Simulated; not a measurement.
# Dy4Ge4Al2, PBE: a self-consistent calculation at fixed positions

Program: an electronic-structure code (development build), plane waves with its own PAW datasets. The cell matches entry 2208444 of the Crystallography Open Database, at 0.978 times its volume per atom.

## Input

Lengths are in Å, energies in eV and positions fractional. Keys for the starting density, mixing and convergence are left out.

```yaml
crystal:
  lattice:
    - [6.966519, 0.0, 0.0]
    - [0.0, 6.966519, 0.0]
    - [0.0, 0.0, 4.258916]
  atoms:
    - { symbol: Dy, position: [0.17662, 0.67662, 0.5] }
    - { symbol: Dy, position: [0.32338, 0.17662, 0.5] }
    - { symbol: Dy, position: [0.82338, 0.32338, 0.5] }
    - { symbol: Dy, position: [0.67662, 0.82338, 0.5] }
    - { symbol: Ge, position: [0.6275, 0.1275, 0.0] }
    - { symbol: Ge, position: [0.8725, 0.6275, 0.0] }
    - { symbol: Ge, position: [0.3725, 0.8725, 0.0] }
    - { symbol: Ge, position: [0.1275, 0.3725, 0.0] }
    - { symbol: Al, position: [0.0, 0.0, 0.0] }
    - { symbol: Al, position: [0.5, 0.5, 0.0] }
kpoints:
  mp_grid: { grid: [3, 3, 4], shift: [0.5, 0.5, 0.0] }
magnetization:
  spin_polarized: false
scf:
  occupations: { method: fermi_dirac }
  lower_state_search: "off"
hamiltonian:
  pseudopotentials: { kind: paw }
  xc: pbe
basis:
  ecutwfc: 420
```

## Result

- Free energy: -60669.0956 eV per cell, -6066.9096 eV per atom (its zero depends on the PAW datasets)
- Energy extrapolated to zero smearing: -60667.6048 eV per cell
- Valence electrons: 142
- k-points at the start of the run: 9
- Spin: not polarised

Electrons near each atom are the smooth valence density's integral over a sphere (radii in Å: Dy 1.40, Ge 1.40, Al 1.40). The spheres may overlap, only waves up to 11 Å⁻¹ are summed, and the values aren't ionic charges.

| Atom | Electrons |
|---|---|
| Dy 1 | 17.98 |
| Dy 2 | 17.98 |
| Dy 3 | 17.98 |
| Dy 4 | 17.98 |
| Ge 5 | 13.16 |
| Ge 6 | 13.16 |
| Ge 7 | 13.16 |
| Ge 8 | 13.16 |
| Al 9 | 1.94 |
| Al 10 | 1.94 |

Long-wave Fourier components of the smooth valence density, as the integral over the cell of the density times exp(-iG·r), in electrons:

| h k l | d, Å | Re | Im |
|---|---|---|---|
| 1 1 0 | 4.926 | -32.9 | 0.00 |
| 1 -1 0 | 4.926 | -32.9 | 0.00 |
| 0 0 1 | 4.259 | -13.7 | 0.00 |
| 0 2 0 | 3.483 | -33.4 | 0.00 |
| 2 0 0 | 3.483 | -33.4 | 0.00 |
| 1 1 1 | 3.222 | -7.71 | 0.00 |
| 1 1 -1 | 3.222 | -7.71 | 0.00 |
| 1 -1 1 | 3.222 | -7.71 | 0.00 |
| 1 -1 -1 | 3.222 | -7.71 | 0.00 |
| 1 2 0 | 3.115 | -8.46 | 0.00 |
| 1 -2 0 | 3.115 | 8.46 | 0.00 |
| 2 1 0 | 3.115 | 8.46 | 0.00 |
| 2 -1 0 | 3.115 | -8.46 | 0.00 |
| 0 2 1 | 2.696 | 27.5 | 0.00 |

This state isn't known to be the ground state. Spin polarisation was switched off, and a magnetic state may lie much lower.
